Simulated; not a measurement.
# Ti2Sb3Cu, PBE: a self-consistent calculation at fixed positions

Program: an electronic-structure code (development build), plane waves with its own PAW datasets. The cell is a crystal's, with a point defect. It was generated, and needn't be a real material.

## Input

Lengths are in Å, energies in eV and positions fractional. Keys for the starting density, mixing and convergence are left out.

```yaml
crystal:
  lattice:
    - [4.082613, 0.040209, -0.021932]
    - [0.040209, 3.912082, 0.085859]
    - [-0.048319, 0.189156, 8.814916]
  atoms:
    - { symbol: Ti, position: [0.99992, 0.524857, 0.398383] }
    - { symbol: Sb, position: [0.475695, 0.006281, 0.607705] }
    - { symbol: Ti, position: [0.997871, 0.547908, 0.71749] }
    - { symbol: Sb, position: [0.476556, 0.986066, 0.286623] }
    - { symbol: Sb, position: [0.475897, 0.491877, 0.986947] }
    - { symbol: Cu, position: [0.015793, 0.987913, 0.002501] }
kpoints:
  mp_grid: { grid: [5, 5, 2], shift: [0.0, 0.0, 0.5] }
magnetization:
  spin_polarized: false
scf:
  occupations: { method: fermi_dirac }
  lower_state_search: "off"
hamiltonian:
  pseudopotentials: { kind: paw }
  xc: pbe
basis:
  ecutwfc: 420
```

## Result

- Free energy: -31077.5555 eV per cell, -5179.5926 eV per atom (its zero depends on the PAW datasets)
- Energy extrapolated to zero smearing: -31077.4679 eV per cell
- Valence electrons: 88
- k-points at the start of the run: 25
- Spin: not polarised

Electrons near each atom are the smooth valence density's integral over a sphere (radii in Å: Ti 1.40, Sb 1.40, Cu 1.40). The spheres may overlap, only waves up to 11 Å⁻¹ are summed, and the values aren't ionic charges.

| Atom | Electrons |
|---|---|
| Ti 1 | 10.61 |
| Sb 2 | 13.13 |
| Ti 3 | 10.66 |
| Sb 4 | 13.17 |
| Sb 5 | 13.03 |
| Cu 6 | 18.27 |

Long-wave Fourier components of the smooth valence density, as its integral over the cell times exp(-iG·r), in electrons:

| h k l | d, Å | Re | Im |
|---|---|---|---|
| 0 0 1 | 8.808 | 6.95 | 0.33 |
| 0 0 2 | 4.404 | 14.3 | 0.39 |
| 1 0 0 | 4.082 | 1.44 | -6.47 |
| 0 1 0 | 3.909 | 9.81 | 5.19 |
| 1 0 -1 | 3.720 | 7.85 | -7.30 |
| 1 0 1 | 3.687 | 6.88 | 4.16 |
| 0 1 1 | 3.632 | 2.97 | -8.28 |
| 0 1 -1 | 3.516 | 3.97 | 6.53 |
| 1 0 -2 | 3.011 | 7.90 | -8.74 |
| 0 1 2 | 2.989 | 3.14 | -12.3 |
| 1 0 2 | 2.977 | 6.88 | 4.76 |
| 0 0 3 | 2.936 | 38.7 | 3.69 |
| 0 1 -2 | 2.862 | 4.81 | 8.52 |
| 1 1 0 | 2.852 | -7.73 | 1.58 |

This state isn't known to be the ground state.
